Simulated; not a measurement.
# C8Sc6Ir2, a composed functional: a self-consistent calculation at fixed positions

Program: an electronic-structure code (development build), plane waves with its own PAW datasets. The cell is strained, with displaced atoms. It was generated, and needn't be a real material.

## Input

Lengths are in Å, energies in eV and positions fractional. Keys for the starting density, mixing and convergence are left out.

```yaml
crystal:
  lattice:
    - [5.757644, 0.053145, 0.0038]
    - [2.820733, -6.060092, -0.017055]
    - [1.52041, -0.002655, -5.483067]
  atoms:
    - { symbol: C, position: [0.307582, 0.255109, 0.925815] }
    - { symbol: C, position: [0.43769, 0.293467, 0.076465] }
    - { symbol: C, position: [0.731382, 0.72473, 0.093784] }
    - { symbol: C, position: [0.538024, 0.72537, 0.921913] }
    - { symbol: C, position: [0.008397, 0.754392, 0.439168] }
    - { symbol: C, position: [0.168329, 0.773099, 0.598391] }
    - { symbol: C, position: [0.963918, 0.258645, 0.564763] }
    - { symbol: C, position: [0.795946, 0.254832, 0.434183] }
    - { symbol: Sc, position: [0.152419, 0.645147, 0.032525] }
    - { symbol: Sc, position: [0.802397, 0.383653, 0.008] }
    - { symbol: Sc, position: [0.326203, 0.363956, 0.469462] }
    - { symbol: Sc, position: [0.682255, 0.617559, 0.514144] }
    - { symbol: Sc, position: [0.779954, 0.965625, 0.775609] }
    - { symbol: Sc, position: [0.217736, 0.009185, 0.250445] }
    - { symbol: Ir, position: [0.29355, 0.973055, 0.743255] }
    - { symbol: Ir, position: [0.739019, 0.972723, 0.256908] }
kpoints:
  mp_grid: { grid: [4, 3, 4], shift: [0.5, 0.0, 0.5] }
magnetization:
  spin_polarized: false
scf:
  occupations: { method: fermi_dirac }
  lower_state_search: "off"
hamiltonian:
  pseudopotentials: { kind: paw }
  xc: { exchange: { pbe: 0.48, rpbe: 0.52 }, correlation: lda }
basis:
  ecutwfc: 420
```

## Result

- Free energy: -39082.6105 eV per cell, -2442.6632 eV per atom (its zero depends on the PAW datasets)
- Energy extrapolated to zero smearing: -39082.5286 eV per cell
- Valence electrons: 132
- k-points at the start of the run: 24
- Spin: not polarised

Electrons near each atom are the smooth valence density's integral over a sphere (radii in Å: C 1.06, Sc 1.40, Ir 1.40). The spheres may overlap, only waves up to 11 Å⁻¹ are summed, and the values aren't ionic charges.

| Atom | Electrons |
|---|---|
| C 1 | 4.14 |
| C 2 | 4.23 |
| C 3 | 4.08 |
| C 4 | 3.99 |
| C 5 | 4.18 |
| C 6 | 4.14 |
| C 7 | 4.21 |
| C 8 | 4.22 |
| Sc 9 | 10.02 |
| Sc 10 | 9.79 |
| Sc 11 | 9.76 |
| Sc 12 | 9.94 |
| Sc 13 | 10.06 |
| Sc 14 | 9.87 |
| Ir 15 | 16.32 |
| Ir 16 | 16.43 |

Long-wave Fourier components of the smooth valence density, as its integral over the cell times exp(-iG·r), in electrons:

| h k l | d, Å | Re | Im |
|---|---|---|---|
| 0 1 0 | 6.086 | 20.0 | 6.98 |
| 0 0 1 | 5.484 | -0.08 | -2.96 |
| 1 0 0 | 5.087 | 0.24 | 2.47 |
| 1 1 0 | 5.011 | -3.53 | 0.48 |
| 1 0 1 | 4.281 | 11.6 | -2.52 |
| 1 1 1 | 4.250 | 15.7 | 3.12 |
| 0 1 1 | 4.087 | -4.52 | 3.78 |
| 0 1 -1 | 4.062 | 1.75 | -0.38 |
| 1 0 -1 | 3.348 | -8.81 | 3.33 |
| 1 1 -1 | 3.319 | -13.4 | 0.98 |
| 1 -1 0 | 3.306 | 3.48 | -5.22 |
| 1 2 0 | 3.245 | -4.19 | 0.44 |
| 1 -1 1 | 3.046 | -7.66 | -5.27 |
| 0 2 0 | 3.043 | 11.6 | 10.0 |

This state isn't known to be the ground state.
